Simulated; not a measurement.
# Ga4Cl8H4, a composed functional: a self-consistent calculation at fixed positions

Program: an electronic-structure code (development build), plane waves with its own PAW datasets. The cell is a known structure type with other elements put in, at an estimated volume, with no exact symmetry. It was generated, and needn't be a real material.

## Input

Lengths are in Å, energies in eV and positions fractional. Keys for the starting density, mixing and convergence are left out.

```yaml
crystal:
  lattice:
    - [6.25390346, -0.00238405, -0.0019297]
    - [3.12924521, -6.00333277, -0.00114345]
    - [0.61548654, -0.00053024, -9.95014073]
  atoms:
    - { symbol: Ga, position: [0.326201, 0.744186, 0.420529] }
    - { symbol: Ga, position: [0.926228, 0.73254, 0.078245] }
    - { symbol: Ga, position: [0.670878, 0.264685, 0.578236] }
    - { symbol: Ga, position: [0.074315, 0.258627, 0.91945] }
    - { symbol: Cl, position: [0.964715, 0.782328, 0.41827] }
    - { symbol: Cl, position: [0.261031, 0.771807, 0.082254] }
    - { symbol: Cl, position: [0.033338, 0.232993, 0.579258] }
    - { symbol: Cl, position: [0.747365, 0.220277, 0.922874] }
    - { symbol: Cl, position: [0.445502, 0.636549, 0.643478] }
    - { symbol: Cl, position: [0.912937, 0.637474, 0.856498] }
    - { symbol: Cl, position: [0.567356, 0.361846, 0.357406] }
    - { symbol: Cl, position: [0.081445, 0.360838, 0.140288] }
    - { symbol: H, position: [0.420708, 0.874368, 0.36959] }
    - { symbol: H, position: [0.69886, 0.880614, 0.131063] }
    - { symbol: H, position: [0.581293, 0.114966, 0.632874] }
    - { symbol: H, position: [0.296635, 0.120375, 0.865916] }
kpoints:
  mp_grid: { grid: [3, 3, 2], shift: [0.0, 0.5, 0.5] }
magnetization:
  spin_polarized: false
scf:
  occupations: { method: fermi_dirac, width: 0.0128 }
  lower_state_search: "off"
hamiltonian:
  pseudopotentials: { kind: paw }
  xc: { exchange: slater, correlation: vwn5 }
basis:
  ecutwfc: 420
```

## Result

- Free energy: -23255.4135 eV per cell, -1453.4633 eV per atom (its zero depends on the PAW datasets)
- Energy extrapolated to zero smearing: -23255.4135 eV per cell
- Valence electrons: 112
- k-points at the start of the run: 9
- Spin: not polarised

Electrons near each atom are the smooth valence density's integral over a sphere (radii in Å: Ga 1.40, Cl 1.28, H 0.66). The spheres may overlap, only waves up to 11 Å⁻¹ are summed, and the values aren't ionic charges.

| Atom | Electrons |
|---|---|
| Ga 1 | 12.46 |
| Ga 2 | 12.41 |
| Ga 3 | 12.41 |
| Ga 4 | 12.48 |
| Cl 5 | 6.21 |
| Cl 6 | 6.17 |
| Cl 7 | 6.20 |
| Cl 8 | 6.20 |
| Cl 9 | 6.20 |
| Cl 10 | 6.20 |
| Cl 11 | 6.20 |
| Cl 12 | 6.21 |
| H 13 | 0.77 |
| H 14 | 0.73 |
| H 15 | 0.69 |
| H 16 | 0.76 |

Long-wave Fourier components of the smooth valence density, as its integral over the cell times exp(-iG·r), in electrons:

| h k l | d, Å | Re | Im |
|---|---|---|---|
| 0 0 1 | 9.950 | 0.06 | -0.07 |
| 0 1 0 | 6.002 | -12.3 | -0.10 |
| 1 1 0 | 5.540 | 16.7 | -1.31 |
| 1 0 0 | 5.536 | 17.5 | 0.56 |
| 0 1 1 | 5.140 | 20.0 | -0.20 |
| 0 1 -1 | 5.139 | -20.5 | 0.30 |
| 0 0 2 | 4.975 | 30.6 | 0.13 |
| 1 1 1 | 4.958 | -21.2 | -0.31 |
| 1 0 1 | 4.955 | 20.1 | -0.10 |
| 1 1 -1 | 4.731 | -39.3 | 0.65 |
| 1 0 -1 | 4.729 | 37.7 | -0.11 |
| 0 1 2 | 3.830 | 2.16 | 1.03 |
| 0 1 -2 | 3.830 | 2.24 | -1.84 |
| 1 1 2 | 3.807 | 16.4 | 0.47 |

This state isn't known to be the ground state.
